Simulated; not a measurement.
# Sb4Os2, PBE: a self-consistent calculation at fixed positions

Program: an electronic-structure code (development build), plane waves with its own PAW datasets. The cell is strained, with displaced atoms. It was generated, and needn't be a real material.

## Input

Lengths are in Å, energies in eV and positions fractional. Keys for the starting density, mixing and convergence are left out.

```yaml
crystal:
  lattice:
    - [6.043489, 0.028514, -0.015286]
    - [0.032088, 6.467664, -0.103449]
    - [-0.008264, -0.049695, 3.279994]
  atoms:
    - { symbol: Sb, position: [0.182413, 0.35315, 0.013387] }
    - { symbol: Sb, position: [0.832223, 0.63311, 0.00649] }
    - { symbol: Sb, position: [0.689268, 0.141047, 0.495444] }
    - { symbol: Sb, position: [0.322986, 0.868564, 0.485265] }
    - { symbol: Os, position: [0.000568, 0.002795, 0.00135] }
    - { symbol: Os, position: [0.488412, 0.498397, 0.50827] }
kpoints:
  mp_grid: { grid: [3, 3, 6], shift: [0.0, 0.0, 0.0] }
magnetization:
  spin_polarized: false
scf:
  occupations: { method: cold, width: 0.0217 }
  lower_state_search: "off"
hamiltonian:
  pseudopotentials: { kind: paw }
  xc: pbe
basis:
  ecutwfc: 420
```

## Result

- Free energy: -48706.5166 eV per cell, -8117.7528 eV per atom (its zero depends on the PAW datasets)
- Energy extrapolated to zero smearing: -48706.5166 eV per cell
- Valence electrons: 92
- k-points at the start of the run: 28
- Spin: not polarised

Electrons near each atom are the smooth valence density's integral over a sphere (radii in Å: Sb 1.40, Os 1.40). The spheres may overlap, only waves up to 11 Å⁻¹ are summed, and the values aren't ionic charges.

| Atom | Electrons |
|---|---|
| Sb 1 | 13.36 |
| Sb 2 | 13.23 |
| Sb 3 | 13.31 |
| Sb 4 | 13.28 |
| Os 5 | 15.05 |
| Os 6 | 14.94 |

Long-wave Fourier components of the smooth valence density, as its integral over the cell times exp(-iG·r), in electrons:

| h k l | d, Å | Re | Im |
|---|---|---|---|
| 0 1 0 | 6.465 | 0.47 | -1.62 |
| 1 0 0 | 6.043 | 1.19 | -1.20 |
| 1 1 0 | 4.436 | 11.8 | 0.18 |
| 1 -1 0 | 4.394 | 11.6 | 0.33 |
| 0 0 1 | 3.279 | 0.03 | -1.91 |
| 0 2 0 | 3.233 | 13.3 | -0.28 |
| 2 0 0 | 3.022 | -4.09 | 3.14 |
| 0 1 -1 | 2.962 | -4.68 | 0.41 |
| 0 1 1 | 2.888 | -4.56 | -0.72 |
| 1 0 -1 | 2.888 | 33.2 | 0.55 |
| 1 0 1 | 2.876 | 31.5 | -0.57 |
| 1 2 0 | 2.862 | 29.6 | -2.24 |
| 1 -2 0 | 2.839 | -30.2 | 1.67 |
| 2 1 0 | 2.748 | -20.3 | 0.44 |

This state isn't known to be the ground state.
